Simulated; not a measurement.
# CsHgCl3, r2SCAN: a self-consistent calculation at fixed positions

Program: an electronic-structure code (development build), plane waves with its own PAW datasets. The cell is strained, with displaced atoms. It was generated, and needn't be a real material.

## Input

Lengths are in Å, energies in eV and positions fractional. Keys for the starting density, mixing and convergence are left out.

```yaml
crystal:
  lattice:
    - [5.357575, 0.001347, -0.084671]
    - [0.001347, 5.541197, 0.067171]
    - [-0.084671, 0.067171, 5.476227]
  atoms:
    - { symbol: Cs, position: [0.945754, 0.044456, 0.983471] }
    - { symbol: Hg, position: [0.524327, 0.508235, 0.514124] }
    - { symbol: Cl, position: [0.987791, 0.508452, 0.495425] }
    - { symbol: Cl, position: [0.499648, 0.983096, 0.501323] }
    - { symbol: Cl, position: [0.51334, 0.494317, 0.9836] }
kpoints:
  mp_grid: { grid: [4, 3, 4], shift: [0.0, 0.5, 0.5] }
magnetization:
  spin_polarized: false
scf:
  occupations: { method: fermi_dirac, width: 0.0322 }
  lower_state_search: "off"
hamiltonian:
  pseudopotentials: { kind: paw }
  xc: r2scan
basis:
  ecutwfc: 500
```

## Result

- Free energy: -22771.1756 eV per cell, -4554.2351 eV per atom (its zero depends on the PAW datasets)
- Energy extrapolated to zero smearing: -22771.1756 eV per cell
- Valence electrons: 50
- k-points at the start of the run: 24
- Spin: not polarised

Electrons near each atom are the smooth valence density's integral over a sphere (radii in Å: Cs 1.40, Hg 1.40, Cl 1.28). The spheres may overlap, only waves up to 11 Å⁻¹ are summed, and the values aren't ionic charges.

| Atom | Electrons |
|---|---|
| Cs 1 | 6.67 |
| Hg 2 | 18.38 |
| Cl 3 | 6.21 |
| Cl 4 | 6.18 |
| Cl 5 | 6.20 |

Long-wave Fourier components of the smooth valence density, as its integral over the cell times exp(-iG·r), in electrons:

| h k l | d, Å | Re | Im |
|---|---|---|---|
| 0 1 0 | 5.540 | -16.8 | -0.11 |
| 0 0 1 | 5.473 | -16.5 | 2.63 |
| 1 0 0 | 5.356 | -16.6 | 5.51 |
| 0 1 1 | 3.942 | 14.4 | -4.14 |
| 1 0 -1 | 3.889 | 14.4 | 0.81 |
| 1 1 0 | 3.853 | 14.1 | -3.57 |
| 1 -1 0 | 3.849 | 13.5 | 0.42 |
| 0 1 -1 | 3.847 | 14.1 | -1.71 |
| 1 0 1 | 3.769 | 13.4 | -2.24 |
| 1 -1 -1 | 3.208 | 1.25 | 1.00 |
| 1 1 -1 | 3.159 | 1.66 | 1.22 |
| 1 1 1 | 3.142 | 2.06 | 5.09 |
| 1 -1 1 | 3.091 | 0.75 | 4.62 |
| 0 2 0 | 2.770 | 22.9 | -1.94 |

This state isn't known to be the ground state.
